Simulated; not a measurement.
# Pd2Si2La, r2SCAN: a self-consistent calculation at fixed positions

Program: an electronic-structure code (development build), plane waves with its own PAW datasets. The cell is strained, with displaced atoms. It was generated, and needn't be a real material.

## Input

Lengths are in Å, energies in eV and positions fractional. Keys for the starting density, mixing and convergence are left out.

```yaml
crystal:
  lattice:
    - [0.020664, 4.133367, -0.006733]
    - [4.18148, 0.020664, 0.012559]
    - [2.086543, 2.084804, -4.815551]
  atoms:
    - { symbol: Pd, position: [0.694242, 0.254208, 0.496991] }
    - { symbol: Pd, position: [0.273798, 0.733801, 0.478113] }
    - { symbol: Si, position: [0.357079, 0.419432, 0.207846] }
    - { symbol: Si, position: [0.569514, 0.654597, 0.803403] }
    - { symbol: La, position: [0.00354, 0.014859, 0.97316] }
kpoints:
  mp_grid: { grid: [5, 5, 4], shift: [0.5, 0.0, 0.0] }
magnetization:
  spin_polarized: false
scf:
  occupations: { method: fermi_dirac }
  lower_state_search: "off"
hamiltonian:
  pseudopotentials: { kind: paw }
  xc: r2scan
basis:
  ecutwfc: 500
```

## Result

- Free energy: -21517.0955 eV per cell, -4303.4191 eV per atom (its zero depends on the PAW datasets)
- Energy extrapolated to zero smearing: -21517.0601 eV per cell
- Valence electrons: 55
- k-points at the start of the run: 51
- Spin: not polarised

Electrons near each atom are the smooth valence density's integral over a sphere (radii in Å: Pd 1.40, Si 1.40, La 1.40). The spheres may overlap, only waves up to 11 Å⁻¹ are summed, and the values aren't ionic charges.

| Atom | Electrons |
|---|---|
| Pd 1 | 17.61 |
| Pd 2 | 17.61 |
| Si 3 | 4.16 |
| Si 4 | 4.05 |
| La 5 | 8.35 |

Long-wave Fourier components of the smooth valence density, as the integral over the cell of the density times exp(-iG·r), in electrons:

| h k l | d, Å | Re | Im |
|---|---|---|---|
| 0 0 1 | 4.818 | -21.4 | -1.20 |
| 0 1 0 | 3.844 | 1.18 | 0.08 |
| 0 1 1 | 3.827 | 5.89 | 1.71 |
| 1 0 1 | 3.803 | 7.64 | 1.13 |
| 1 0 0 | 3.794 | -3.97 | -1.49 |
| 1 1 1 | 2.954 | -16.4 | -4.84 |
| 1 -1 0 | 2.925 | -16.1 | -0.11 |
| 0 1 -1 | 2.555 | 3.24 | -0.83 |
| 1 0 2 | 2.540 | 0.41 | 0.26 |
| 0 1 2 | 2.540 | -0.72 | -0.06 |
| 1 0 -1 | 2.532 | 9.12 | -0.32 |
| 1 1 0 | 2.521 | 22.4 | 2.40 |
| 1 1 2 | 2.516 | 22.2 | 6.34 |
| 1 -1 1 | 2.508 | 21.9 | 3.45 |

This state isn't known to be the ground state.
